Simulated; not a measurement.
# NiRh2Se4, PBE with spin-orbit coupling: a self-consistent calculation at fixed positions

Program: an electronic-structure code (development build), plane waves with its own PAW datasets. The cell is strained, with displaced atoms. It was generated, and needn't be a real material.

## Input

Lengths are in Å, energies in eV and positions fractional. Keys for the starting density, mixing and convergence are left out.

```yaml
crystal:
  lattice:
    - [0.058273, 3.662105, 0.048244]
    - [6.441077, 0.10032, -0.081579]
    - [-2.903763, 1.712649, -5.277045]
  atoms:
    - { symbol: Ni, position: [0.99516, 0.017686, 0.043919] }
    - { symbol: Rh, position: [0.306546, 0.729821, 0.532385] }
    - { symbol: Rh, position: [0.781622, 0.300754, 0.525703] }
    - { symbol: Se, position: [0.310298, 0.996449, 0.251158] }
    - { symbol: Se, position: [0.6473, 0.016092, 0.769794] }
    - { symbol: Se, position: [0.905318, 0.457051, 0.203282] }
    - { symbol: Se, position: [0.212253, 0.520384, 0.728851] }
kpoints:
  mp_grid: { grid: [5, 3, 4], shift: [0.0, 0.5, 0.0] }
magnetization:
  noncollinear: true
  spin_orbit: true
scf:
  occupations: { method: fermi_dirac }
hamiltonian:
  pseudopotentials: { kind: paw_fr }
  xc: pbe
basis:
  ecutwfc: 420
```

## Result

- Free energy: -40526.3174 eV per cell, -5789.4739 eV per atom (its zero depends on the PAW datasets)
- Energy extrapolated to zero smearing: -40526.2462 eV per cell
- Valence electrons: 116
- k-points at the start of the run: 31
- Spin: spinor wavefunctions, with every site's spin moment under 0.01 μB

Electrons near each atom are the smooth valence density's integral over a sphere (radii in Å: Ni 1.38, Rh 1.40, Se 1.40). The spheres may overlap, only waves up to 11 Å⁻¹ are summed, and the values aren't ionic charges.

| Atom | Electrons |
|---|---|
| Ni 1 | 18.28 |
| Rh 2 | 16.50 |
| Rh 3 | 16.63 |
| Se 4 | 15.53 |
| Se 5 | 15.11 |
| Se 6 | 14.96 |
| Se 7 | 15.63 |

Long-wave Fourier components of the smooth valence density, as the integral over the cell of the density times exp(-iG·r), in electrons:

| h k l | d, Å | Re | Im |
|---|---|---|---|
| 0 1 0 | 5.675 | 10.4 | -4.27 |
| 0 1 -1 | 5.348 | 26.2 | 2.80 |
| 0 0 1 | 5.336 | -9.01 | 1.13 |
| 1 0 0 | 3.491 | 13.8 | -5.47 |
| 1 0 1 | 3.433 | 15.0 | -9.17 |
| 1 1 0 | 3.226 | 16.5 | -7.62 |
| 0 2 -1 | 3.212 | 25.6 | 1.13 |
| 0 1 1 | 3.205 | 14.0 | -8.59 |
| 1 -1 1 | 3.136 | -2.10 | -7.71 |
| 0 1 -2 | 3.027 | 5.56 | -5.27 |
| 0 2 0 | 2.837 | 34.6 | 1.69 |
| 1 1 1 | 2.773 | -42.9 | 7.02 |
| 1 -1 0 | 2.772 | -30.1 | 9.60 |
| 1 1 -1 | 2.749 | 27.0 | 0.23 |

This state isn't known to be the ground state.
